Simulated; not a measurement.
# Re2Cu2O8, PBE +U: a self-consistent calculation at fixed positions

Program: an electronic-structure code (development build), plane waves with its own PAW datasets. The cell is a known structure type with other elements put in, then strained and with its atoms displaced. It was generated, and needn't be a real material.

## Input

Lengths are in Å, energies in eV and positions fractional. Keys for the starting density, mixing and convergence are left out.

```yaml
crystal:
  lattice:
    - [4.777203, -0.00925, -0.011077]
    - [-0.010847, 5.713981, -0.016354]
    - [-0.25524, -0.014264, 5.210615]
  atoms:
    - { symbol: Re, position: [0.986164, 0.156909, 0.308487] }
    - { symbol: Re, position: [0.02333, 0.8314, 0.751834] }
    - { symbol: Cu, position: [0.474416, 0.707606, 0.262153] }
    - { symbol: Cu, position: [0.480092, 0.299245, 0.746364] }
    - { symbol: O, position: [0.217029, 0.137003, 0.940684] }
    - { symbol: O, position: [0.736178, 0.092352, 0.540283] }
    - { symbol: O, position: [0.792179, 0.912693, 0.095427] }
    - { symbol: O, position: [0.222113, 0.88708, 0.451291] }
    - { symbol: O, position: [0.256036, 0.371881, 0.394298] }
    - { symbol: O, position: [0.760676, 0.391627, 0.095379] }
    - { symbol: O, position: [0.70089, 0.651868, 0.631203] }
    - { symbol: O, position: [0.239322, 0.630827, 0.897306] }
kpoints:
  mp_grid: { grid: [4, 3, 4], shift: [0.0, 0.0, 0.0] }
magnetization:
  spin_polarized: true
scf:
  occupations: { method: tetrahedron }
hamiltonian:
  pseudopotentials: { kind: paw }
  xc: pbe
  hubbard:
    projectors: all-electron-ortho-atomic
    sites:
      - { species: Cu, l: d, u_eff: 6.79 }
      - { species: Re, l: d, u_eff: 3.66 }
basis:
  ecutwfc: 420
```

## Result

- Free energy: -39506.8148 eV per cell, -3292.2346 eV per atom (its zero depends on the PAW datasets)
- Valence electrons: 116
- k-points at the start of the run: 26
- Spin: collinear, with every site's spin moment under 0.01 μB

Electrons near each atom are the smooth valence density's integral over a sphere (radii in Å: Re 1.40, Cu 1.40, O 0.95). The spheres may overlap, only waves up to 11 Å⁻¹ are summed, and the values aren't ionic charges.

| Atom | Electrons |
|---|---|
| Re 1 | 14.45 |
| Re 2 | 14.37 |
| Cu 3 | 18.57 |
| Cu 4 | 18.68 |
| O 5 | 5.59 |
| O 6 | 5.77 |
| O 7 | 5.64 |
| O 8 | 5.77 |
| O 9 | 5.67 |
| O 10 | 5.48 |
| O 11 | 5.55 |
| O 12 | 5.73 |

Long-wave Fourier components of the smooth valence density, as its integral over the cell times exp(-iG·r), in electrons:

| h k l | d, Å | Re | Im |
|---|---|---|---|
| 0 1 0 | 5.714 | 4.76 | 0.93 |
| 0 0 1 | 5.210 | -5.64 | 0.25 |
| 1 0 0 | 4.771 | -9.27 | -5.60 |
| 0 1 -1 | 3.861 | -13.4 | 2.74 |
| 0 1 1 | 3.839 | 5.97 | -1.36 |
| 1 -1 0 | 3.670 | 19.7 | 2.67 |
| 1 1 0 | 3.655 | 22.5 | 2.37 |
| 1 0 -1 | 3.612 | -1.09 | 1.34 |
| 1 0 1 | 3.432 | 4.12 | -1.12 |
| 1 1 -1 | 3.054 | 35.2 | 5.24 |
| 1 -1 -1 | 3.052 | -43.1 | -8.78 |
| 1 -1 1 | 2.951 | 39.8 | -0.27 |
| 1 1 1 | 2.933 | -38.9 | -2.03 |
| 0 2 0 | 2.857 | -28.2 | 0.63 |

This state isn't known to be the ground state.
